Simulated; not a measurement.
# O2Cu2Ni, a composed functional: a self-consistent calculation at fixed positions

Program: an electronic-structure code (development build), plane waves with its own PAW datasets. The cell is a crystal's, with a point defect. It was generated, and needn't be a real material.

## Input

Lengths are in Å, energies in eV and positions fractional. Keys for the starting density, mixing and convergence are left out.

```yaml
crystal:
  lattice:
    - [2.568512, 0.022746, 0.030191]
    - [-1.194847, 0.685643, 7.060364]
    - [1.264557, -2.312372, 0.039577]
  atoms:
    - { symbol: O, position: [0.994321, 0.99474, 0.991581] }
    - { symbol: Cu, position: [0.246752, 0.634791, 0.157675], spin: 1.0 }
    - { symbol: Cu, position: [0.692272, 0.35515, 0.835224], spin: 1.0 }
    - { symbol: Ni, position: [0.388829, 0.114973, 0.368804], spin: 2.0 }
    - { symbol: O, position: [0.729277, 0.88315, 0.597177] }
kpoints:
  mp_grid: { grid: [8, 3, 8], shift: [0, 0, 0] }
magnetization:
  spin_polarized: true
scf:
  occupations: { method: fermi_dirac }
hamiltonian:
  pseudopotentials: { kind: paw }
  xc: { exchange: pbe, correlation: pbe, exx: { coeff: 0.43 } }
basis:
  ecutwfc: 420
```

## Result

- Free energy: -20206.5997 eV per cell, -4041.3199 eV per atom (its zero depends on the PAW datasets)
- Energy extrapolated to zero smearing: -20206.5988 eV per cell
- Valence electrons: 68
- k-points at the start of the run: 98
- Spin: collinear
- Total spin moment of the cell: about 0.6 μB

Electrons near each atom are the smooth valence density's integral over a sphere (radii in Å: O 0.95, Cu 1.40, Ni 1.38). The spheres may overlap, only waves up to 11 Å⁻¹ are summed, and the values aren't ionic charges. The spin moments are the program's own, from other spheres that don't overlap.

| Atom | Electrons | Spin moment, μB |
|---|---|---|
| O 1 | 6.06 | -0.13 |
| Cu 2 | 18.71 | -0.01 |
| Cu 3 | 19.17 | 0.00 |
| Ni 4 | 19.93 | 1.13 |
| O 5 | 5.69 | -0.35 |

Long-wave Fourier components of the smooth valence density, as its integral over the cell times exp(-iG·r), in electrons:

| h k l | d, Å | Re | Im |
|---|---|---|---|
| 0 1 0 | 7.081 | -0.45 | -7.99 |
| 0 2 0 | 3.541 | 1.24 | -9.77 |
| 0 3 0 | 2.360 | 17.2 | -4.35 |
| 0 0 1 | 2.315 | 6.12 | -6.12 |
| 0 1 -1 | 2.259 | -22.4 | 7.86 |
| 1 0 0 | 2.254 | -10.1 | -4.82 |
| 1 -1 1 | 2.211 | 0.43 | 9.22 |
| 1 -1 0 | 2.210 | -12.4 | -11.1 |
| 1 0 1 | 2.197 | -19.8 | 3.62 |
| 0 1 1 | 2.146 | -3.41 | -0.82 |
| 1 1 0 | 2.091 | 9.98 | 7.09 |
| 1 -2 1 | 2.034 | 2.22 | 4.89 |
| 0 2 -1 | 2.020 | 28.4 | 6.21 |
| 1 1 1 | 2.001 | 30.9 | 9.78 |

This state isn't known to be the ground state.
